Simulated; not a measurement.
# Pt4Ge4, HSE06: a self-consistent calculation at fixed positions

Program: an electronic-structure code (development build), plane waves with its own PAW datasets. The cell is strained, with displaced atoms. It was generated, and needn't be a real material.

## Input

Lengths are in Å, energies in eV and positions fractional. Keys for the starting density, mixing and convergence are left out.

```yaml
crystal:
  lattice:
    - [6.315724, 0.10543, 0.020898]
    - [0.099265, 5.762327, -0.02863]
    - [0.012704, -0.018486, 3.797648]
  atoms:
    - { symbol: Pt, position: [0.194084, 0.002451, 0.247206] }
    - { symbol: Pt, position: [0.82201, 0.982032, 0.749272] }
    - { symbol: Pt, position: [0.698447, 0.485365, 0.746185] }
    - { symbol: Pt, position: [0.309281, 0.499106, 0.25393] }
    - { symbol: Ge, position: [0.589986, 0.206592, 0.269667] }
    - { symbol: Ge, position: [0.42687, 0.810416, 0.758942] }
    - { symbol: Ge, position: [0.084985, 0.303158, 0.747879] }
    - { symbol: Ge, position: [0.916661, 0.709002, 0.256325] }
kpoints:
  mp_grid: { grid: [2, 2, 4], shift: [0, 0, 0] }
magnetization:
  spin_polarized: false
scf:
  occupations: { method: fermi_dirac }
hamiltonian:
  pseudopotentials: { kind: paw }
  xc: hse06
basis:
  ecutwfc: 420
```

## Result

The hybrid ran on the mesh above. Its free energy and density were then corrected to a 3×3×5 mesh, by adding the change that a PBE run showed between the two meshes.

- Free energy: -67288.1981 eV per cell, -8411.0248 eV per atom (its zero depends on the PAW datasets)
- Valence electrons: 128
- k-points at the start of the run: 12
- Spin: not polarised

Electrons near each atom are the smooth valence density's integral over a sphere (radii in Å: Pt 1.40, Ge 1.40). The spheres may overlap, only waves up to 11 Å⁻¹ are summed, and the values aren't ionic charges.

| Atom | Electrons |
|---|---|
| Pt 1 | 17.12 |
| Pt 2 | 17.14 |
| Pt 3 | 17.14 |
| Pt 4 | 17.10 |
| Ge 5 | 13.05 |
| Ge 6 | 12.95 |
| Ge 7 | 13.00 |
| Ge 8 | 13.07 |

Long-wave Fourier components of the smooth valence density, as its integral over the cell times exp(-iG·r), in electrons:

| h k l | d, Å | Re | Im |
|---|---|---|---|
| 1 0 0 | 6.313 | 1.41 | 0.67 |
| 0 1 0 | 5.760 | 0.66 | -0.15 |
| 1 1 0 | 4.329 | 7.42 | 0.54 |
| 1 -1 0 | 4.185 | 8.99 | -1.68 |
| 0 0 1 | 3.797 | -1.77 | 0.07 |
| 1 0 1 | 3.264 | -23.2 | -0.29 |
| 1 0 -1 | 3.244 | 23.7 | -2.30 |
| 0 1 -1 | 3.185 | 0.95 | 1.18 |
| 2 0 0 | 3.156 | -13.3 | 1.26 |
| 0 1 1 | 3.156 | 0.53 | 1.71 |
| 0 2 0 | 2.880 | 11.0 | 6.91 |
| 1 1 -1 | 2.859 | -30.5 | -0.06 |
| 1 1 1 | 2.851 | 30.2 | -4.01 |
| 1 -1 1 | 2.829 | -28.9 | 0.88 |

This state isn't known to be the ground state.
